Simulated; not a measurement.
# NiAgO2, r2SCAN +U: a self-consistent calculation at fixed positions

Program: an electronic-structure code (development build), plane waves with its own PAW datasets. The cell is strained, with displaced atoms. It was generated, and needn't be a real material.

## Input

Lengths are in Å, energies in eV and positions fractional. Keys for the starting density, mixing and convergence are left out.

```yaml
crystal:
  lattice:
    - [2.775301, 0.200718, 0.043712]
    - [-1.213823, 2.446618, -0.071255]
    - [-0.024811, -1.816824, 6.123675]
  atoms:
    - { symbol: Ni, position: [0.497833, 0.97453, 0.492181], spin: 2.0 }
    - { symbol: Ag, position: [0.961679, 0.995885, 0.012859] }
    - { symbol: O, position: [0.134962, 0.199644, 0.361096] }
    - { symbol: O, position: [0.86848, 0.781869, 0.650533] }
kpoints:
  mp_grid: { grid: [7, 7, 3], shift: [0.0, 0.0, 0.0] }
magnetization:
  spin_polarized: true
scf:
  occupations: { method: gaussian, width: 0.1359 }
hamiltonian:
  pseudopotentials: { kind: paw }
  xc: r2scan
  hubbard: { projectors: atomic, sites: [{ species: Ni, l: d, u_eff: 2.46 }] }
basis:
  ecutwfc: 500
```

## Result

- Free energy: -14582.6349 eV per cell, -3645.6587 eV per atom (its zero depends on the PAW datasets)
- Energy extrapolated to zero smearing: -14582.6337 eV per cell
- Valence electrons: 49
- k-points at the start of the run: 74
- Spin: collinear
- Total spin moment of the cell: about 1.0 μB

Electrons near each atom are the smooth valence density's integral over a sphere (radii in Å: Ni 1.38, Ag 1.40, O 0.95). The spheres may overlap, only waves up to 11 Å⁻¹ are summed, and the values aren't ionic charges. The spin moments are the program's own, from other spheres that don't overlap.

| Atom | Electrons | Spin moment, μB |
|---|---|---|
| Ni 1 | 19.47 | 0.83 |
| Ag 2 | 18.12 | 0.00 |
| O 3 | 5.86 | 0.05 |
| O 4 | 5.75 | 0.04 |

Eigenvalues of the Hubbard occupation matrices (spin up; spin down):

- Ni 1 3d: 0.67 0.98 0.99 0.99 0.99; 0.36 0.52 0.99 0.99 0.99

Long-wave Fourier components of the smooth valence density, as its integral over the cell times exp(-iG·r), in electrons:

| h k l | d, Å | Re | Im |
|---|---|---|---|
| 0 0 1 | 6.085 | -6.47 | -1.91 |
| 0 0 2 | 3.042 | 23.8 | -0.59 |
| 1 0 0 | 2.554 | 3.66 | 2.39 |
| 0 1 -1 | 2.517 | 3.35 | 0.26 |
| 1 0 -1 | 2.471 | 23.6 | 3.00 |
| 0 1 0 | 2.409 | 24.1 | 2.27 |
| 1 -1 0 | 2.256 | 4.40 | 3.33 |
| 1 0 1 | 2.253 | 14.1 | 2.60 |
| 0 1 -2 | 2.251 | 14.0 | 1.61 |
| 1 -1 1 | 2.244 | 19.7 | 0.30 |
| 1 0 -2 | 2.094 | -8.21 | 4.07 |
| 0 1 1 | 2.037 | -7.44 | -2.81 |
| 0 0 3 | 2.028 | 3.63 | -4.28 |
| 1 -1 -1 | 2.006 | 12.8 | 0.61 |

This state isn't known to be the ground state.
